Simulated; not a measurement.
# ErB2Os2, r2SCAN: a self-consistent calculation at fixed positions

Program: an electronic-structure code (development build), plane waves with its own PAW datasets. The cell is a known structure type with other elements put in, at an estimated volume. It was generated, and needn't be a real material.

## Input

Lengths are in Å, energies in eV and positions fractional. Keys for the starting density, mixing and convergence are left out.

```yaml
crystal:
  lattice:
    - [0.0, 3.818857, 0.0]
    - [3.818857, 0.0, 0.0]
    - [1.909428, 1.909428, -4.466003]
  atoms:
    - { symbol: Er, position: [0.0, 0.0, 0.0] }
    - { symbol: B, position: [0.3726, 0.3726, 0.2548] }
    - { symbol: B, position: [0.6274, 0.6274, 0.7452] }
    - { symbol: Os, position: [0.75, 0.25, 0.5] }
    - { symbol: Os, position: [0.25, 0.75, 0.5] }
kpoints:
  mp_grid: { grid: [5, 5, 4], shift: [0.5, 0.5, 0.0] }
magnetization:
  spin_polarized: false
scf:
  occupations: { method: fermi_dirac, width: 0.1415 }
  lower_state_search: standard
hamiltonian:
  pseudopotentials: { kind: paw }
  xc: r2scan
basis:
  ecutwfc: 500
```

## Result

- Free energy: -35206.7645 eV per cell, -7041.3529 eV per atom (its zero depends on the PAW datasets)
- Energy extrapolated to zero smearing: -35206.4496 eV per cell
- Valence electrons: 60
- k-points at the start of the run: 51 (the crystal's symmetry wasn't imposed)
- Spin: not polarised

Electrons near each atom are the smooth valence density's integral over a sphere (radii in Å: Er 1.40, B 1.15, Os 1.40). The spheres may overlap, only waves up to 11 Å⁻¹ are summed, and the values aren't ionic charges.

| Atom | Electrons |
|---|---|
| Er 1 | 20.17 |
| B 2 | 3.06 |
| B 3 | 3.06 |
| Os 4 | 15.37 |
| Os 5 | 15.37 |

Long-wave Fourier components of the smooth valence density, as its integral over the cell times exp(-iG·r), in electrons:

| h k l | d, Å | Re | Im |
|---|---|---|---|
| 0 0 1 | 4.466 | -6.90 | 0.00 |
| 0 1 0 | 3.511 | 13.6 | 0.00 |
| 1 0 0 | 3.511 | 13.6 | 0.00 |
| 0 1 1 | 3.511 | 13.6 | 0.00 |
| 1 0 1 | 3.511 | 13.6 | 0.00 |
| 1 -1 0 | 2.700 | -0.41 | 0.00 |
| 1 1 1 | 2.700 | -0.41 | 0.00 |
| 0 1 -1 | 2.348 | 13.3 | 0.00 |
| 1 0 -1 | 2.348 | 13.3 | 0.00 |
| 0 1 2 | 2.348 | 13.3 | 0.00 |
| 1 0 2 | 2.348 | 13.3 | 0.00 |
| 1 1 0 | 2.311 | 24.8 | 0.00 |
| 1 -1 1 | 2.311 | 24.8 | 0.00 |
| 1 -1 -1 | 2.311 | 24.8 | 0.00 |

This state isn't known to be the ground state.
